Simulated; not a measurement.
# VGe3, PBE: a self-consistent calculation at fixed positions

Program: an electronic-structure code (development build), plane waves with its own PAW datasets. The cell is a known structure type with other elements put in, then strained and with its atoms displaced. It was generated, and needn't be a real material.

## Input

Lengths are in Å, energies in eV and positions fractional. Keys for the starting density, mixing and convergence are left out.

```yaml
crystal:
  lattice:
    - [4.208763, 0.007711, 0.000352]
    - [0.007711, 4.218294, 0.002317]
    - [0.000352, 0.002317, 4.189959]
  atoms:
    - { symbol: V, position: [0.000922, 0.029513, 0.05937] }
    - { symbol: Ge, position: [0.023612, 0.523036, 0.544832] }
    - { symbol: Ge, position: [0.433376, 0.056455, 0.501816] }
    - { symbol: Ge, position: [0.543923, 0.497361, 0.046091] }
kpoints:
  mp_grid: { grid: [4, 4, 4], shift: [0.5, 0.5, 0.5] }
magnetization:
  spin_polarized: false
scf:
  occupations: { method: fermi_dirac }
  lower_state_search: "off"
hamiltonian:
  pseudopotentials: { kind: paw }
  xc: pbe
basis:
  ecutwfc: 420
```

## Result

- Free energy: -15795.6038 eV per cell, -3948.9009 eV per atom (its zero depends on the PAW datasets)
- Energy extrapolated to zero smearing: -15795.5145 eV per cell
- Valence electrons: 55
- k-points at the start of the run: 32
- Spin: not polarised

Electrons near each atom are the smooth valence density's integral over a sphere (radii in Å: V 1.40, Ge 1.40). The spheres may overlap, only waves up to 11 Å⁻¹ are summed, and the values aren't ionic charges.

| Atom | Electrons |
|---|---|
| V 1 | 11.84 |
| Ge 2 | 12.85 |
| Ge 3 | 12.94 |
| Ge 4 | 12.83 |

Long-wave Fourier components of the smooth valence density, as its integral over the cell times exp(-iG·r), in electrons:

| h k l | d, Å | Re | Im |
|---|---|---|---|
| 0 1 0 | 4.218 | -1.94 | -4.37 |
| 1 0 0 | 4.209 | 0.08 | -3.25 |
| 0 0 1 | 4.190 | -1.93 | -3.66 |
| 1 1 0 | 2.985 | -1.43 | -1.92 |
| 0 1 1 | 2.974 | -2.54 | -2.37 |
| 1 -1 0 | 2.974 | 0.79 | -7.97 |
| 0 1 -1 | 2.971 | -0.62 | 3.20 |
| 1 0 1 | 2.970 | -0.41 | 9.86 |
| 1 0 -1 | 2.969 | -2.70 | 5.59 |
| 1 1 1 | 2.432 | 28.5 | -12.3 |
| 1 1 -1 | 2.430 | 32.1 | 2.05 |
| 1 -1 -1 | 2.426 | 28.4 | 11.9 |
| 1 -1 1 | 2.424 | 27.9 | -2.53 |
| 0 2 0 | 2.109 | 26.2 | -9.08 |

This state isn't known to be the ground state.
